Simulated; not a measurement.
# Cd2O2Cl2H2Nb2S2C, PBE +U: a self-consistent calculation at fixed positions

Program: an electronic-structure code (development build), plane waves with its own PAW datasets. The cell is a stack of two films. It was generated, and needn't be a real material.

## Input

Lengths are in Å, energies in eV and positions fractional. Keys for the starting density, mixing and convergence are left out.

```yaml
crystal:
  lattice:
    - [10.406775, 0.101328, 0.104941]
    - [-0.367166, -3.552721, 0.049297]
    - [0.068767, -0.097314, 6.417317]
  atoms:
    - { symbol: Cd, position: [0.221847, 0.57016, 0.172187] }
    - { symbol: Cd, position: [0.735303, 0.844571, 0.246996] }
    - { symbol: O, position: [0.1692, 0.058459, 0.389873] }
    - { symbol: O, position: [0.62718, 0.277446, 0.117216] }
    - { symbol: Cl, position: [0.90991, 0.408027, 0.349836] }
    - { symbol: Cl, position: [0.423829, 0.675291, 0.4443] }
    - { symbol: H, position: [0.085677, 0.008027, 0.451363] }
    - { symbol: H, position: [0.542795, 0.229697, 0.155777] }
    - { symbol: Nb, position: [0.532193, 0.242941, 0.912289], spin: 1.0 }
    - { symbol: Nb, position: [0.249608, 0.240369, 0.642782], spin: 1.0 }
    - { symbol: S, position: [0.05561, 0.241801, 0.903016] }
    - { symbol: S, position: [0.716232, 0.23998, 0.651929] }
    - { symbol: C, position: [0.386978, 0.765043, 0.773719] }
kpoints:
  mp_grid: { grid: [2, 5, 3], shift: [0.0, 0.5, 0.0] }
magnetization:
  spin_polarized: true
scf:
  occupations: { method: fermi_dirac }
hamiltonian:
  pseudopotentials: { kind: paw }
  xc: pbe
  hubbard:
    projectors: all-electron-ortho-atomic
    sites: [{ species: Nb, l: d, u_eff: 1.57 }]
basis:
  ecutwfc: 420
```

## Result

- Free energy: -30984.5702 eV per cell, -2383.4285 eV per atom (its zero depends on the PAW datasets)
- Energy extrapolated to zero smearing: -30984.5077 eV per cell
- Valence electrons: 110
- k-points at the start of the run: 16
- Spin: collinear
- Total spin moment of the cell: about 1.2 μB

Electrons near each atom are the smooth valence density's integral over a sphere (radii in Å: Cd 1.40, O 0.95, Cl 1.28, H 0.66, Nb 1.40, S 1.32, C 1.06). The spheres may overlap, only waves up to 11 Å⁻¹ are summed, and the values aren't ionic charges. The spin moments are the program's own, from other spheres that don't overlap.

| Atom | Electrons | Spin moment, μB |
|---|---|---|
| Cd 1 | 18.58 | 0.00 |
| Cd 2 | 18.57 | 0.00 |
| O 3 | 5.95 | 0.00 |
| O 4 | 6.21 | 0.00 |
| Cl 5 | 6.20 | 0.00 |
| Cl 6 | 6.26 | 0.02 |
| H 7 | 1.11 | 0.00 |
| H 8 | 1.35 | 0.00 |
| Nb 9 | 12.23 | 0.09 |
| Nb 10 | 11.32 | 0.45 |
| S 11 | 5.12 | -0.07 |
| S 12 | 5.12 | -0.08 |
| C 13 | 3.46 | -0.09 |

Long-wave Fourier components of the smooth valence density, as its integral over the cell times exp(-iG·r), in electrons:

| h k l | d, Å | Re | Im |
|---|---|---|---|
| 1 0 0 | 10.339 | -10.6 | -9.04 |
| 0 0 1 | 6.414 | 3.46 | -24.0 |
| 1 0 1 | 5.510 | 2.29 | -4.48 |
| 1 0 -1 | 5.393 | -16.8 | 11.7 |
| 2 0 0 | 5.170 | -30.2 | -16.0 |
| 2 0 1 | 4.073 | 0.20 | 11.3 |
| 2 0 -1 | 3.979 | 15.5 | -35.8 |
| 0 1 0 | 3.548 | -4.80 | -6.75 |
| 1 -1 0 | 3.478 | 1.60 | 14.0 |
| 3 0 0 | 3.446 | -7.59 | 6.43 |
| 1 1 0 | 3.245 | -4.91 | 15.5 |
| 0 0 2 | 3.207 | -19.4 | -6.01 |
| 0 1 1 | 3.145 | 15.7 | 1.82 |
| 2 -1 0 | 3.093 | 10.8 | 9.14 |

This state isn't known to be the ground state.
